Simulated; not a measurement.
# IrCs2F6, r2SCANh: a self-consistent calculation at fixed positions

Program: an electronic-structure code (development build), plane waves with its own PAW datasets. The cell is strained, with displaced atoms. It was generated, and needn't be a real material.

## Input

Lengths are in Å, energies in eV and positions fractional. Keys for the starting density, mixing and convergence are left out.

```yaml
crystal:
  lattice:
    - [6.36879, 0.118823, 0.051876]
    - [-3.081491, 5.210908, 0.117673]
    - [0.041623, 0.133053, 5.044412]
  atoms:
    - { symbol: Ir, position: [0.944826, 0.987335, 0.502809] }
    - { symbol: Cs, position: [0.673209, 0.329618, 0.199351] }
    - { symbol: Cs, position: [0.34071, 0.677692, 0.756956] }
    - { symbol: F, position: [0.119834, 0.264762, 0.281038] }
    - { symbol: F, position: [0.746834, 0.902488, 0.285616] }
    - { symbol: F, position: [0.134652, 0.856022, 0.39318] }
    - { symbol: F, position: [0.284568, 0.15462, 0.744772] }
    - { symbol: F, position: [0.840749, 0.687444, 0.658329] }
    - { symbol: F, position: [0.845641, 0.202428, 0.678353] }
kpoints:
  mp_grid: { grid: [2, 2, 3], shift: [0, 0, 0] }
magnetization:
  spin_polarized: false
scf:
  occupations: { method: fermi_dirac, width: 0.0162 }
hamiltonian:
  pseudopotentials: { kind: paw }
  xc: r2scanh
basis:
  ecutwfc: 500
```

## Result

The hybrid ran on the mesh above. Its free energy and density were then corrected to a 3×4×4 mesh, by adding the change that an r2SCAN run showed between the two meshes.

- Free energy: -28175.0257 eV per cell, -3130.5584 eV per atom (its zero depends on the PAW datasets)
- Valence electrons: 77
- k-points at the start of the run: 8
- Spin: not polarised

Electrons near each atom are the smooth valence density's integral over a sphere (radii in Å: Ir 1.40, Cs 1.40, F 0.96). The spheres may overlap, only waves up to 11 Å⁻¹ are summed, and the values aren't ionic charges.

| Atom | Electrons |
|---|---|
| Ir 1 | 18.40 |
| Cs 2 | 6.69 |
| Cs 3 | 6.69 |
| F 4 | 6.85 |
| F 5 | 7.15 |
| F 6 | 6.84 |
| F 7 | 6.70 |
| F 8 | 6.92 |
| F 9 | 6.78 |

Long-wave Fourier components of the smooth valence density, as the integral over the cell of the density times exp(-iG·r), in electrons:

| h k l | d, Å | Re | Im |
|---|---|---|---|
| 1 0 0 | 5.539 | 21.8 | 6.52 |
| 1 -1 0 | 5.358 | 17.5 | 2.79 |
| 0 1 0 | 5.262 | 20.1 | -2.27 |
| 0 0 1 | 5.038 | -25.7 | 1.83 |
| 1 0 1 | 3.805 | -15.5 | -7.22 |
| 0 1 1 | 3.740 | -17.2 | -8.75 |
| 1 -1 -1 | 3.697 | -15.8 | 1.70 |
| 1 0 -1 | 3.654 | -21.5 | -2.10 |
| 1 -1 1 | 3.644 | -9.53 | -2.81 |
| 0 1 -1 | 3.546 | -14.1 | -2.39 |
| 2 -1 0 | 3.182 | 6.07 | 3.40 |
| 1 1 0 | 3.122 | 8.22 | 2.03 |
| 1 -2 0 | 3.025 | 6.31 | 1.90 |
| 2 0 0 | 2.769 | -10.1 | 7.21 |

This state isn't known to be the ground state.
